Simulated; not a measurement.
# Br2O4Y2, PBE: a self-consistent calculation at fixed positions

Program: an electronic-structure code (development build), plane waves with its own PAW datasets. The cell is a known structure type with other elements put in, at an estimated volume. It was generated, and needn't be a real material.

## Input

Lengths are in Å, energies in eV and positions fractional. Keys for the starting density, mixing and convergence are left out.

```yaml
crystal:
  lattice:
    - [4.106627, 0.0, 0.0]
    - [2.053313, -10.101541, 0.0]
    - [0.0, 0.0, -3.980607]
  atoms:
    - { symbol: Br, position: [0.18534, 0.62932, 0.75] }
    - { symbol: Br, position: [0.81466, 0.37068, 0.25] }
    - { symbol: O, position: [0.03554, 0.92892, 0.75] }
    - { symbol: O, position: [0.96446, 0.07108, 0.25] }
    - { symbol: "Y", position: [0.92182, 0.15636, 0.75] }
    - { symbol: "Y", position: [0.07818, 0.84364, 0.25] }
    - { symbol: O, position: [0.41922, 0.16156, 0.75] }
    - { symbol: O, position: [0.58078, 0.83844, 0.25] }
kpoints:
  mp_grid: { grid: [5, 2, 5], shift: [0.5, 0.5, 0.5] }
magnetization:
  spin_polarized: false
scf:
  occupations: { method: fermi_dirac }
  lower_state_search: "off"
hamiltonian:
  pseudopotentials: { kind: paw }
  xc: pbe
basis:
  ecutwfc: 420
```

## Result

- Free energy: -15535.0739 eV per cell, -1941.8842 eV per atom (its zero depends on the PAW datasets)
- Energy extrapolated to zero smearing: -15534.8229 eV per cell
- Valence electrons: 60
- k-points at the start of the run: 15
- Spin: not polarised

Electrons near each atom are the smooth valence density's integral over a sphere (radii in Å: Br 1.40, O 0.95, Y 1.40). The spheres may overlap, only waves up to 11 Å⁻¹ are summed, and the values aren't ionic charges.

| Atom | Electrons |
|---|---|
| Br 1 | 5.93 |
| Br 2 | 5.93 |
| O 3 | 5.56 |
| O 4 | 5.56 |
| Y 5 | 9.35 |
| Y 6 | 9.35 |
| O 7 | 5.56 |
| O 8 | 5.56 |

Long-wave Fourier components of the smooth valence density, as its integral over the cell times exp(-iG·r), in electrons:

| h k l | d, Å | Re | Im |
|---|---|---|---|
| 0 1 0 | 10.101 | 19.1 | 0.00 |
| 0 2 0 | 5.051 | -4.67 | 0.00 |
| 1 0 0 | 4.024 | 16.4 | 0.00 |
| 1 1 0 | 4.024 | 16.4 | 0.00 |
| 0 1 1 | 3.703 | 9.26 | 0.00 |
| 0 1 -1 | 3.703 | -9.26 | 0.00 |
| 1 -1 0 | 3.506 | 1.57 | 0.00 |
| 1 2 0 | 3.506 | 1.57 | 0.00 |
| 0 3 0 | 3.367 | -13.8 | 0.00 |
| 0 2 1 | 3.126 | 17.3 | 0.00 |
| 0 2 -1 | 3.126 | -17.3 | 0.00 |
| 1 -2 0 | 2.880 | 7.73 | 0.00 |
| 1 3 0 | 2.880 | 7.73 | 0.00 |
| 1 0 1 | 2.830 | 5.99 | 0.00 |

This state isn't known to be the ground state.
